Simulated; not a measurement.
# Lu2Ni4B2Co3Hf, PBE: a self-consistent calculation at fixed positions

Program: an electronic-structure code (development build), plane waves with its own PAW datasets. The cell is a stack of two films. It was generated, and needn't be a real material.

## Input

Lengths are in Å, energies in eV and positions fractional. Keys for the starting density, mixing and convergence are left out.

```yaml
crystal:
  lattice:
    - [4.778659, 0.008837, 0.024168]
    - [2.396982, 4.143644, 0.019089]
    - [0.038495, 0.012883, 7.649979]
  atoms:
    - { symbol: Lu, position: [0.832487, 0.055362, 0.306121] }
    - { symbol: Lu, position: [0.119335, 0.412156, 0.432621] }
    - { symbol: Ni, position: [0.30748, 0.569616, 0.099211] }
    - { symbol: Ni, position: [0.824293, 0.526417, 0.113419] }
    - { symbol: Ni, position: [0.481175, 0.721947, 0.363362] }
    - { symbol: Ni, position: [0.326118, 0.067955, 0.111536] }
    - { symbol: B, position: [0.595242, 0.28465, 0.658047] }
    - { symbol: B, position: [0.910978, 0.599444, 0.66855] }
    - { symbol: Co, position: [0.736382, 0.441275, 0.832519] }
    - { symbol: Co, position: [0.731063, 0.95152, 0.848126] }
    - { symbol: Co, position: [0.245155, 0.427875, 0.828469] }
    - { symbol: Hf, position: [0.28225, 0.903362, 0.66117] }
kpoints:
  mp_grid: { grid: [4, 4, 3], shift: [0.0, 0.5, 0.0] }
magnetization:
  spin_polarized: false
scf:
  occupations: { method: fermi_dirac }
  lower_state_search: "off"
hamiltonian:
  pseudopotentials: { kind: paw }
  xc: pbe
basis:
  ecutwfc: 420
```

## Result

- Free energy: -84234.0063 eV per cell, -7019.5005 eV per atom (its zero depends on the PAW datasets)
- Energy extrapolated to zero smearing: -84233.8392 eV per cell
- Valence electrons: 205
- k-points at the start of the run: 24
- Spin: not polarised

Electrons near each atom are the smooth valence density's integral over a sphere (radii in Å: Lu 1.40, Ni 1.38, B 1.15, Co 1.39, Hf 1.40). The spheres may overlap, only waves up to 11 Å⁻¹ are summed, and the values aren't ionic charges.

| Atom | Electrons |
|---|---|
| Lu 1 | 23.20 |
| Lu 2 | 23.52 |
| Ni 3 | 17.95 |
| Ni 4 | 18.06 |
| Ni 5 | 18.07 |
| Ni 6 | 17.85 |
| B 7 | 3.15 |
| B 8 | 3.50 |
| Co 9 | 17.71 |
| Co 10 | 17.25 |
| Co 11 | 17.66 |
| Hf 12 | 24.21 |

Long-wave Fourier components of the smooth valence density, as its integral over the cell times exp(-iG·r), in electrons:

| h k l | d, Å | Re | Im |
|---|---|---|---|
| 0 0 1 | 7.650 | 8.93 | -10.2 |
| 1 1 0 | 4.145 | -8.90 | -13.5 |
| 0 1 0 | 4.139 | -13.9 | 4.33 |
| 1 0 0 | 4.132 | -2.84 | -16.2 |
| 0 0 2 | 3.825 | -24.7 | 13.9 |
| 1 1 1 | 3.660 | -6.27 | 8.48 |
| 1 0 1 | 3.646 | -5.52 | 7.65 |
| 0 1 1 | 3.646 | -13.9 | -3.24 |
| 0 1 -1 | 3.635 | -12.9 | -5.43 |
| 1 1 -1 | 3.629 | -3.32 | 10.7 |
| 1 0 -1 | 3.625 | -14.4 | 18.9 |
| 1 1 2 | 2.826 | -50.9 | -3.56 |
| 1 0 2 | 2.817 | -31.8 | -12.4 |
| 0 1 2 | 2.814 | -9.62 | -11.6 |

This state isn't known to be the ground state.
